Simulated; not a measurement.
# Br4PdRb2, r2SCAN: a self-consistent calculation at fixed positions

Program: an electronic-structure code (development build), plane waves with its own PAW datasets. The cell is a known structure type with other elements put in, at an estimated volume. It was generated, and needn't be a real material.

## Input

Lengths are in Å, energies in eV and positions fractional. Keys for the starting density, mixing and convergence are left out.

```yaml
crystal:
  lattice:
    - [7.68311, 0.0, 0.0]
    - [0.0, 7.68311, 0.0]
    - [0.0, 0.0, 4.46842]
  atoms:
    - { symbol: Br, position: [0.23323, 0.23323, 0.0] }
    - { symbol: Br, position: [0.76677, 0.23323, 0.0] }
    - { symbol: Br, position: [0.76677, 0.76677, 0.0] }
    - { symbol: Br, position: [0.23323, 0.76677, 0.0] }
    - { symbol: Pd, position: [0.0, 0.0, 0.0] }
    - { symbol: Rb, position: [0.5, 0.0, 0.5] }
    - { symbol: Rb, position: [0.0, 0.5, 0.5] }
kpoints:
  mp_grid: { grid: [3, 3, 4], shift: [0.0, 0.0, 0.0] }
magnetization:
  spin_polarized: false
scf:
  occupations: { method: methfessel_paxton, width: 0.0278 }
  lower_state_search: "off"
hamiltonian:
  pseudopotentials: { kind: paw }
  xc: r2scan
basis:
  ecutwfc: 500
```

## Result

- Free energy: -24722.6319 eV per cell, -3531.8046 eV per atom (its zero depends on the PAW datasets)
- Energy extrapolated to zero smearing: -24722.6319 eV per cell
- Valence electrons: 64
- k-points at the start of the run: 9
- Spin: not polarised

Electrons near each atom are the smooth valence density's integral over a sphere (radii in Å: Br 1.40, Pd 1.40, Rb 1.40). The spheres may overlap, only waves up to 11 Å⁻¹ are summed, and the values aren't ionic charges.

| Atom | Electrons |
|---|---|
| Br 1 | 6.09 |
| Br 2 | 6.09 |
| Br 3 | 6.09 |
| Br 4 | 6.09 |
| Pd 5 | 17.13 |
| Rb 6 | 7.45 |
| Rb 7 | 7.45 |

Long-wave Fourier components of the smooth valence density, as its integral over the cell times exp(-iG·r), in electrons:

| h k l | d, Å | Re | Im |
|---|---|---|---|
| 0 1 0 | 7.683 | 19.3 | 0.00 |
| 1 0 0 | 7.683 | 19.3 | 0.00 |
| 1 1 0 | 5.433 | 2.18 | 0.00 |
| 1 -1 0 | 5.433 | 2.18 | 0.00 |
| 0 0 1 | 4.468 | 21.4 | 0.00 |
| 0 1 1 | 3.863 | 15.3 | 0.00 |
| 0 1 -1 | 3.863 | 15.3 | 0.00 |
| 1 0 1 | 3.863 | 15.3 | 0.00 |
| 1 0 -1 | 3.863 | 15.3 | 0.00 |
| 0 2 0 | 3.842 | 8.18 | 0.00 |
| 2 0 0 | 3.842 | 8.18 | 0.00 |
| 1 1 1 | 3.451 | 22.6 | 0.00 |
| 1 1 -1 | 3.451 | 22.6 | 0.00 |
| 1 -1 1 | 3.451 | 22.6 | 0.00 |

This state isn't known to be the ground state.
